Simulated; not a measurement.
# Zr2Ga6, r2SCAN: a self-consistent calculation at fixed positions

Program: an electronic-structure code (development build), plane waves with its own PAW datasets. The cell is strained, with displaced atoms. It was generated, and needn't be a real material.

## Input

Lengths are in Å, energies in eV and positions fractional. Keys for the starting density, mixing and convergence are left out.

```yaml
crystal:
  lattice:
    - [-2.012146, 5.895658, 4.319788]
    - [4.020759, 0.023426, -0.033578]
    - [2.058998, 2.002626, -4.349525]
  atoms:
    - { symbol: Zr, position: [0.999149, 0.992646, 0.011857] }
    - { symbol: Zr, position: [0.498798, 0.002455, 0.49767] }
    - { symbol: Ga, position: [0.245666, 0.489603, 0.243202] }
    - { symbol: Ga, position: [0.754592, 0.497022, 0.747764] }
    - { symbol: Ga, position: [0.366209, 0.237828, 0.876786] }
    - { symbol: Ga, position: [0.867869, 0.23848, 0.374763] }
    - { symbol: Ga, position: [0.125427, 0.739649, 0.631251] }
    - { symbol: Ga, position: [0.622922, 0.749807, 0.121254] }
kpoints:
  mp_grid: { grid: [3, 5, 4], shift: [0.0, 0.5, 0.5] }
magnetization:
  spin_polarized: false
scf:
  occupations: { method: fermi_dirac, width: 0.0105 }
  lower_state_search: "off"
hamiltonian:
  pseudopotentials: { kind: paw }
  xc: r2scan
basis:
  ecutwfc: 500
```

## Result

- Free energy: -31135.3491 eV per cell, -3891.9186 eV per atom (its zero depends on the PAW datasets)
- Energy extrapolated to zero smearing: -31135.3482 eV per cell
- Valence electrons: 102
- k-points at the start of the run: 30
- Spin: not polarised

Electrons near each atom are the smooth valence density's integral over a sphere (radii in Å: Zr 1.40, Ga 1.40). The spheres may overlap, only waves up to 11 Å⁻¹ are summed, and the values aren't ionic charges.

| Atom | Electrons |
|---|---|
| Zr 1 | 10.07 |
| Zr 2 | 10.03 |
| Ga 3 | 12.11 |
| Ga 4 | 12.08 |
| Ga 5 | 12.07 |
| Ga 6 | 12.08 |
| Ga 7 | 12.08 |
| Ga 8 | 12.07 |

Long-wave Fourier components of the smooth valence density, as its integral over the cell times exp(-iG·r), in electrons:

| h k l | d, Å | Re | Im |
|---|---|---|---|
| 1 0 0 | 7.164 | 0.63 | -0.24 |
| 0 0 1 | 4.674 | 0.88 | -0.39 |
| 1 0 -1 | 4.325 | -4.90 | -1.47 |
| 1 -1 -1 | 3.669 | -5.43 | 1.74 |
| 0 1 0 | 3.622 | -4.71 | -0.60 |
| 1 0 1 | 3.602 | -4.61 | -0.88 |
| 2 0 0 | 3.582 | -7.36 | 0.10 |
| 0 1 1 | 3.537 | -0.79 | -0.32 |
| 1 -1 0 | 3.485 | -0.58 | 0.17 |
| 2 0 -1 | 3.160 | 0.32 | 0.49 |
| 2 -1 -1 | 3.049 | -0.31 | -0.25 |
| 1 1 0 | 3.029 | -1.34 | 0.51 |
| 1 1 1 | 2.834 | -6.62 | -1.53 |
| 2 -1 0 | 2.801 | -6.74 | -0.84 |

This state isn't known to be the ground state.
